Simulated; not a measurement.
# Al4Ni4, a composed functional: a self-consistent calculation at fixed positions

Program: an electronic-structure code (development build), plane waves with its own PAW datasets. The cell is strained, with displaced atoms. It was generated, and needn't be a real material.

## Input

Lengths are in Å, energies in eV and positions fractional. Keys for the starting density, mixing and convergence are left out.

```yaml
crystal:
  lattice:
    - [5.790994, 0.000337, 0.003748]
    - [0.000337, 5.788946, -0.001042]
    - [0.001874, -0.000521, 2.893664]
  atoms:
    - { symbol: Al, position: [0.049583, 0.985297, 0.070032] }
    - { symbol: Al, position: [0.006864, 0.477139, 0.036045] }
    - { symbol: Al, position: [0.51235, 0.004309, 0.048543] }
    - { symbol: Al, position: [0.521527, 0.475458, 0.969417] }
    - { symbol: Ni, position: [0.240153, 0.23877, 0.533842] }
    - { symbol: Ni, position: [0.226223, 0.762278, 0.470843] }
    - { symbol: Ni, position: [0.744842, 0.266794, 0.573983] }
    - { symbol: Ni, position: [0.761124, 0.760068, 0.458016] }
kpoints:
  mp_grid: { grid: [3, 3, 6], shift: [0.5, 0.5, 0.0] }
magnetization:
  spin_polarized: false
scf:
  occupations: { method: fermi_dirac, width: 0.0274 }
  lower_state_search: "off"
hamiltonian:
  pseudopotentials: { kind: paw }
  xc: { exchange: r2scan, correlation: pbesol }
basis:
  ecutwfc: 500
```

## Result

- Free energy: -25571.5080 eV per cell, -3196.4385 eV per atom (its zero depends on the PAW datasets)
- Energy extrapolated to zero smearing: -25571.5036 eV per cell
- Valence electrons: 84
- k-points at the start of the run: 28
- Spin: not polarised

Electrons near each atom are the smooth valence density's integral over a sphere (radii in Å: Al 1.40, Ni 1.38). The spheres may overlap, only waves up to 11 Å⁻¹ are summed, and the values aren't ionic charges.

| Atom | Electrons |
|---|---|
| Al 1 | 2.96 |
| Al 2 | 2.53 |
| Al 3 | 2.48 |
| Al 4 | 2.59 |
| Ni 5 | 18.07 |
| Ni 6 | 18.07 |
| Ni 7 | 18.06 |
| Ni 8 | 17.87 |

Long-wave Fourier components of the smooth valence density, as its integral over the cell times exp(-iG·r), in electrons:

| h k l | d, Å | Re | Im |
|---|---|---|---|
| 1 0 0 | 5.791 | 4.07 | -0.10 |
| 0 1 0 | 5.789 | 1.80 | -0.39 |
| 1 1 0 | 4.094 | 0.18 | -0.27 |
| 1 -1 0 | 4.094 | 0.40 | -6.46 |
| 2 0 0 | 2.896 | -51.3 | -5.30 |
| 0 2 0 | 2.894 | -51.4 | 5.17 |
| 0 0 1 | 2.894 | -49.7 | 2.50 |
| 1 0 1 | 2.590 | -5.21 | 0.40 |
| 2 1 0 | 2.590 | -1.75 | 0.16 |
| 2 -1 0 | 2.590 | -0.89 | -0.78 |
| 1 2 0 | 2.589 | -7.22 | 0.22 |
| 1 -2 0 | 2.589 | 1.00 | -0.31 |
| 0 1 -1 | 2.589 | -15.5 | -0.07 |
| 0 1 1 | 2.588 | 12.6 | -2.08 |

This state isn't known to be the ground state.
